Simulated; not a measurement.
# AlHGeCa, PBE: a self-consistent calculation at fixed positions

Program: an electronic-structure code (development build), plane waves with its own PAW datasets. The cell is a crystal's, with a point defect. It was generated, and needn't be a real material.

## Input

Lengths are in Å, energies in eV and positions fractional. Keys for the starting density, mixing and convergence are left out.

```yaml
crystal:
  lattice:
    - [2.06426, 3.388945, 0.091918]
    - [-2.109686, 3.415171, 0.149408]
    - [-0.066473, 0.161101, 4.644945]
  atoms:
    - { symbol: Al, position: [0.662697, 0.682723, 0.55916] }
    - { symbol: H, position: [0.6374, 0.697544, 0.942993] }
    - { symbol: Ge, position: [0.371827, 0.309875, 0.421246] }
    - { symbol: Ca, position: [0.930985, 0.07716, 0.017957] }
kpoints:
  mp_grid: { grid: [5, 5, 4], shift: [0.5, 0.0, 0.5] }
magnetization:
  spin_polarized: false
scf:
  occupations: { method: fermi_dirac, width: 0.0134 }
  lower_state_search: "off"
hamiltonian:
  pseudopotentials: { kind: paw }
  xc: pbe
basis:
  ecutwfc: 420
```

## Result

- Free energy: -6666.4745 eV per cell, -1666.6186 eV per atom (its zero depends on the PAW datasets)
- Energy extrapolated to zero smearing: -6666.4745 eV per cell
- Valence electrons: 28
- k-points at the start of the run: 50
- Spin: not polarised

Electrons near each atom are the smooth valence density's integral over a sphere (radii in Å: Al 1.40, H 0.66, Ge 1.40, Ca 1.40). The spheres may overlap, only waves up to 11 Å⁻¹ are summed, and the values aren't ionic charges.

| Atom | Electrons |
|---|---|
| Al 1 | 2.38 |
| H 2 | 0.68 |
| Ge 3 | 13.28 |
| Ca 4 | 8.54 |

Long-wave Fourier components of the smooth valence density, as its integral over the cell times exp(-iG·r), in electrons:

| h k l | d, Å | Re | Im |
|---|---|---|---|
| 0 0 1 | 4.635 | -3.57 | -5.62 |
| 0 1 0 | 3.574 | 1.05 | -11.4 |
| 1 0 0 | 3.537 | -2.64 | -3.64 |
| 1 1 0 | 3.396 | 0.97 | 7.87 |
| 0 1 1 | 2.916 | 2.93 | 6.52 |
| 1 1 1 | 2.835 | 13.0 | -7.03 |
| 1 0 1 | 2.830 | 7.04 | 10.7 |
| 1 0 -1 | 2.794 | 13.4 | 6.00 |
| 0 1 -1 | 2.751 | 12.1 | 4.52 |
| 1 1 -1 | 2.652 | 3.91 | -8.79 |
| 0 0 2 | 2.317 | 9.22 | 6.22 |
| 1 -1 0 | 2.086 | 9.60 | 0.35 |
| 0 1 2 | 2.000 | 6.45 | -8.12 |
| 1 2 0 | 1.999 | 10.6 | -1.53 |

This state isn't known to be the ground state.
